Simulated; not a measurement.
# MgN4H12, r2SCAN: a self-consistent calculation at fixed positions

Program: an electronic-structure code (development build), plane waves with its own PAW datasets. The system is an isolated atom, molecule or cluster in a periodic box.

## Input

Lengths are in Å, energies in eV and positions fractional. Keys for the starting density, mixing and convergence are left out.

```yaml
crystal:
  lattice:
    - [12.384523, 0.0, 0.0]
    - [0.0, 12.384523, 0.0]
    - [0.0, 0.0, 12.384523]
  atoms:
    - { symbol: Mg, position: [0.5, 0.5, 0.5] }
    - { symbol: "N", position: [0.601235909, 0.601235909, 0.601235909] }
    - { symbol: H, position: [0.586985002, 0.586985002, 0.681092874] }
    - { symbol: H, position: [0.681092874, 0.586985002, 0.586985002] }
    - { symbol: H, position: [0.586985002, 0.681092874, 0.586985002] }
    - { symbol: "N", position: [0.601235909, 0.398764091, 0.398764091] }
    - { symbol: H, position: [0.649723583, 0.350276417, 0.444384288] }
    - { symbol: H, position: [0.555615712, 0.350276417, 0.350276417] }
    - { symbol: H, position: [0.649723583, 0.444384288, 0.350276417] }
    - { symbol: "N", position: [0.398764091, 0.601235909, 0.398764091] }
    - { symbol: H, position: [0.350276417, 0.649723583, 0.444384288] }
    - { symbol: H, position: [0.444384288, 0.649723583, 0.350276417] }
    - { symbol: H, position: [0.350276417, 0.555615712, 0.350276417] }
    - { symbol: "N", position: [0.398764091, 0.398764091, 0.601235909] }
    - { symbol: H, position: [0.413014998, 0.413014998, 0.681092874] }
    - { symbol: H, position: [0.318907126, 0.413014998, 0.586985002] }
    - { symbol: H, position: [0.413014998, 0.318907126, 0.586985002] }
kpoints:
  mp_grid: { grid: [1, 1, 1], shift: [0.0, 0.0, 0.0] }
magnetization:
  spin_polarized: false
scf:
  occupations: { method: cold, width: 0.0545 }
  lower_state_search: "off"
hamiltonian:
  pseudopotentials: { kind: paw }
  xc: r2scan
basis:
  ecutwfc: 500
```

## Result

- Free energy: -3660.5556 eV per cell, -215.3268 eV per atom (its zero depends on the PAW datasets)
- Energy extrapolated to zero smearing: -3660.5556 eV per cell
- Valence electrons: 42
- k-points at the start of the run: 1
- Spin: not polarised

Electrons near each atom are the smooth valence density's integral over a sphere (radii in Å: Mg 1.40, N 1.02, H 0.66). The spheres may overlap, only waves up to 11 Å⁻¹ are summed, and the values aren't ionic charges.

| Atom | Electrons |
|---|---|
| Mg 1 | 9.16 |
| N 2 | 5.50 |
| H 3 | 0.95 |
| H 4 | 0.95 |
| H 5 | 0.95 |
| N 6 | 5.50 |
| H 7 | 0.95 |
| H 8 | 0.95 |
| H 9 | 0.95 |
| N 10 | 5.50 |
| H 11 | 0.95 |
| H 12 | 0.95 |
| H 13 | 0.95 |
| N 14 | 5.50 |
| H 15 | 0.95 |
| H 16 | 0.95 |
| H 17 | 0.95 |

Long-wave Fourier components of the smooth valence density, as its integral over the cell times exp(-iG·r), in electrons:

| h k l | d, Å | Re | Im |
|---|---|---|---|
| 0 0 1 | 12.384 | -33.4 | -0.02 |
| 0 1 0 | 12.384 | -33.4 | 0.00 |
| 1 0 0 | 12.384 | -33.4 | 0.00 |
| 0 1 1 | 8.757 | 27.0 | 0.00 |
| 0 1 -1 | 8.757 | 27.0 | 0.00 |
| 1 0 1 | 8.757 | 27.0 | 0.00 |
| 1 0 -1 | 8.757 | 27.0 | 0.00 |
| 1 1 0 | 8.757 | 27.0 | 0.00 |
| 1 -1 0 | 8.757 | 27.0 | 0.00 |
| 1 1 1 | 7.150 | -22.2 | -6.21 |
| 1 1 -1 | 7.150 | -22.2 | 6.21 |
| 1 -1 1 | 7.150 | -22.1 | 6.28 |
| 1 -1 -1 | 7.150 | -22.1 | -6.28 |
| 0 0 2 | 6.192 | 15.1 | 0.04 |

This state isn't known to be the ground state.
